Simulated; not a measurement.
# Co2Bi2O8, a composed functional: a self-consistent calculation at fixed positions

Program: an electronic-structure code (development build), plane waves with its own PAW datasets. The cell is a known structure type with other elements put in, at an estimated volume. It was generated, and needn't be a real material.

## Input

Lengths are in Å, energies in eV and positions fractional. Keys for the starting density, mixing and convergence are left out.

```yaml
crystal:
  lattice:
    - [0.0, 4.032237, 0.0]
    - [6.522674, -2.016119, 0.0]
    - [2.11779, 0.0, -6.676133]
  atoms:
    - { symbol: Co, position: [0.1947, 0.3894, 0.1998] }
    - { symbol: Co, position: [0.8053, 0.6106, 0.8002] }
    - { symbol: Bi, position: [0.1026, 0.2052, 0.7678] }
    - { symbol: Bi, position: [0.8974, 0.7948, 0.2322] }
    - { symbol: O, position: [0.263, 0.526, 0.857] }
    - { symbol: O, position: [0.737, 0.474, 0.143] }
    - { symbol: O, position: [0.36, 0.72, 0.202] }
    - { symbol: O, position: [0.64, 0.28, 0.798] }
    - { symbol: O, position: [0.059, 0.118, 0.133] }
    - { symbol: O, position: [0.941, 0.882, 0.867] }
    - { symbol: O, position: [0.137, 0.274, 0.488] }
    - { symbol: O, position: [0.863, 0.726, 0.512] }
kpoints:
  mp_grid: { grid: [5, 3, 3], shift: [0.0, 0.0, 0.0] }
magnetization:
  spin_polarized: false
scf:
  occupations: { method: fermi_dirac }
  lower_state_search: "off"
hamiltonian:
  pseudopotentials: { kind: paw }
  xc: { exchange: { rpw86: 0.88, slater: 0.12 }, correlation: pbe }
total_charge: -1
basis:
  ecutwfc: 420
```

## Result

- Free energy: -39662.3571 eV per cell, -3305.1964 eV per atom (its zero depends on the PAW datasets)
- Energy extrapolated to zero smearing: -39662.2424 eV per cell
- Valence electrons: 113
- k-points at the start of the run: 23
- Spin: not polarised

Electrons near each atom are the smooth valence density's integral over a sphere (radii in Å: Co 1.39, Bi 1.40, O 0.95). The spheres may overlap, only waves up to 11 Å⁻¹ are summed, and the values aren't ionic charges.

| Atom | Electrons |
|---|---|
| Co 1 | 16.66 |
| Co 2 | 16.66 |
| Bi 3 | 13.32 |
| Bi 4 | 13.32 |
| O 5 | 5.53 |
| O 6 | 5.53 |
| O 7 | 5.69 |
| O 8 | 5.69 |
| O 9 | 5.67 |
| O 10 | 5.67 |
| O 11 | 5.74 |
| O 12 | 5.74 |

Long-wave Fourier components of the smooth valence density, as its integral over the cell times exp(-iG·r), in electrons:

| h k l | d, Å | Re | Im |
|---|---|---|---|
| 0 0 1 | 6.676 | 19.2 | 0.00 |
| 0 1 0 | 6.217 | -23.6 | 0.00 |
| 0 1 1 | 5.444 | -0.16 | 0.00 |
| 0 1 -1 | 3.988 | -10.4 | 0.00 |
| 1 0 0 | 3.836 | 33.5 | 0.00 |
| 1 -1 0 | 3.836 | 33.5 | 0.00 |
| 1 0 1 | 3.469 | -14.1 | 0.00 |
| 1 -1 -1 | 3.469 | -14.1 | 0.00 |
| 0 1 2 | 3.401 | 5.69 | 0.00 |
| 0 0 2 | 3.338 | -39.0 | 0.00 |
| 0 2 1 | 3.215 | 37.3 | 0.00 |
| 1 -1 1 | 3.199 | 17.3 | 0.00 |
| 1 0 -1 | 3.199 | 17.3 | 0.00 |
| 0 2 0 | 3.109 | -17.1 | 0.00 |

This state isn't known to be the ground state.
